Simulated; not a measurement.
# Zr3Al7Zn2, r2SCAN: a self-consistent calculation at fixed positions

Program: an electronic-structure code (development build), plane waves with its own PAW datasets. The cell is a known structure type with other elements put in, then strained and with its atoms displaced. It was generated, and needn't be a real material.

## Input

Lengths are in Å, energies in eV and positions fractional. Keys for the starting density, mixing and convergence are left out.

```yaml
crystal:
  lattice:
    - [2.732716, 4.648323, 0.032322]
    - [-2.668612, 4.611312, 0.022903]
    - [-0.006387, -3.035832, 8.346307]
  atoms:
    - { symbol: Zr, position: [0.13448, 0.14764, 0.430353] }
    - { symbol: Zr, position: [0.854816, 0.85557, 0.570338] }
    - { symbol: Al, position: [0.571889, 0.596258, 0.246656] }
    - { symbol: Al, position: [0.113856, 0.565237, 0.252195] }
    - { symbol: Al, position: [0.551502, 0.098226, 0.255819] }
    - { symbol: Al, position: [0.918388, 0.420551, 0.757382] }
    - { symbol: Al, position: [0.418052, 0.431159, 0.748449] }
    - { symbol: Al, position: [0.430187, 0.913518, 0.742424] }
    - { symbol: Al, position: [0.50417, 0.498944, 0.495831] }
    - { symbol: Zr, position: [0.010788, 0.999922, 0.002422] }
    - { symbol: Zn, position: [0.346301, 0.333303, 0.012166] }
    - { symbol: Zn, position: [0.670912, 0.661246, 0.998663] }
kpoints:
  mp_grid: { grid: [4, 4, 2], shift: [0.0, 0.5, 0.0] }
magnetization:
  spin_polarized: false
scf:
  occupations: { method: fermi_dirac }
  lower_state_search: "off"
hamiltonian:
  pseudopotentials: { kind: paw }
  xc: r2scan
basis:
  ecutwfc: 500
```

## Result

- Free energy: -23022.9517 eV per cell, -1918.5793 eV per atom (its zero depends on the PAW datasets)
- Energy extrapolated to zero smearing: -23022.8489 eV per cell
- Valence electrons: 81
- k-points at the start of the run: 16
- Spin: not polarised

Electrons near each atom are the smooth valence density's integral over a sphere (radii in Å: Zr 1.40, Al 1.40, Zn 1.40). The spheres may overlap, only waves up to 11 Å⁻¹ are summed, and the values aren't ionic charges.

| Atom | Electrons |
|---|---|
| Zr 1 | 9.99 |
| Zr 2 | 9.99 |
| Al 3 | 2.35 |
| Al 4 | 2.36 |
| Al 5 | 2.38 |
| Al 6 | 2.26 |
| Al 7 | 2.30 |
| Al 8 | 2.29 |
| Al 9 | 2.42 |
| Zr 10 | 9.82 |
| Zn 11 | 11.59 |
| Zn 12 | 11.55 |

Long-wave Fourier components of the smooth valence density, as its integral over the cell times exp(-iG·r), in electrons:

| h k l | d, Å | Re | Im |
|---|---|---|---|
| 0 0 1 | 8.364 | 11.3 | -0.97 |
| 1 0 0 | 4.621 | 4.35 | -0.13 |
| 0 1 0 | 4.563 | 4.19 | -0.28 |
| 1 1 -1 | 4.543 | 4.95 | -0.22 |
| 1 0 -1 | 4.383 | -4.74 | -0.69 |
| 1 1 0 | 4.360 | -4.70 | -0.38 |
| 0 1 -1 | 4.346 | -4.57 | -0.38 |
| 0 0 2 | 4.182 | 31.4 | -1.51 |
| 1 0 1 | 3.774 | -15.0 | 0.18 |
| 0 1 1 | 3.735 | -14.5 | 0.25 |
| 1 1 -2 | 3.704 | -13.7 | -0.94 |
| 1 1 1 | 3.423 | -3.15 | -0.13 |
| 1 0 -2 | 3.413 | -2.99 | -0.24 |
| 0 1 -2 | 3.401 | -3.64 | -0.35 |

This state isn't known to be the ground state.
